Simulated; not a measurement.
# Cu2Na2Mg2, PBE: a self-consistent calculation at fixed positions

Program: an electronic-structure code (development build), plane waves with its own PAW datasets. The cell is a known structure type with other elements put in, at an estimated volume. It was generated, and needn't be a real material.

## Input

Lengths are in Å, energies in eV and positions fractional. Keys for the starting density, mixing and convergence are left out.

```yaml
crystal:
  lattice:
    - [3.951835, 0.0, 0.0]
    - [0.0, 3.951835, 0.0]
    - [0.0, 0.0, 6.223566]
  atoms:
    - { symbol: Cu, position: [0.0, 0.0, 0.0] }
    - { symbol: Cu, position: [0.5, 0.5, 0.0] }
    - { symbol: Na, position: [0.5, 0.0, 0.665] }
    - { symbol: Na, position: [0.0, 0.5, 0.335] }
    - { symbol: Mg, position: [0.5, 0.0, 0.25] }
    - { symbol: Mg, position: [0.0, 0.5, 0.75] }
kpoints:
  mp_grid: { grid: [5, 5, 3], shift: [0.0, 0.0, 0.5] }
magnetization:
  spin_polarized: false
scf:
  occupations: { method: fermi_dirac }
  lower_state_search: "off"
hamiltonian:
  pseudopotentials: { kind: paw }
  xc: pbe
basis:
  ecutwfc: 420
```

## Result

- Free energy: -20068.0295 eV per cell, -3344.6716 eV per atom (its zero depends on the PAW datasets)
- Energy extrapolated to zero smearing: -20067.9984 eV per cell
- Valence electrons: 76
- k-points at the start of the run: 12
- Spin: not polarised

Electrons near each atom are the smooth valence density's integral over a sphere (radii in Å: Cu 1.40, Na 1.40, Mg 1.40). The spheres may overlap, only waves up to 11 Å⁻¹ are summed, and the values aren't ionic charges.

| Atom | Electrons |
|---|---|
| Cu 1 | 18.55 |
| Cu 2 | 18.55 |
| Na 3 | 8.56 |
| Na 4 | 8.56 |
| Mg 5 | 9.23 |
| Mg 6 | 9.23 |

Long-wave Fourier components of the smooth valence density, as its integral over the cell times exp(-iG·r), in electrons:

| h k l | d, Å | Re | Im |
|---|---|---|---|
| 0 0 1 | 6.224 | 27.2 | 0.00 |
| 0 1 1 | 3.336 | 0.00 | -2.89 |
| 0 1 -1 | 3.336 | 0.00 | 2.89 |
| 1 0 1 | 3.336 | 0.00 | 2.89 |
| 1 0 -1 | 3.336 | 0.00 | -2.89 |
| 0 0 2 | 3.112 | 8.65 | 0.00 |
| 1 1 0 | 2.794 | 1.60 | 0.00 |
| 1 -1 0 | 2.794 | 1.60 | 0.00 |
| 1 1 1 | 2.549 | 32.9 | 0.00 |
| 1 1 -1 | 2.549 | 32.9 | 0.00 |
| 1 -1 1 | 2.549 | 32.9 | 0.00 |
| 1 -1 -1 | 2.549 | 32.9 | 0.00 |
| 0 1 2 | 2.445 | 0.00 | -10.6 |
| 0 1 -2 | 2.445 | 0.00 | 10.6 |

This state isn't known to be the ground state.
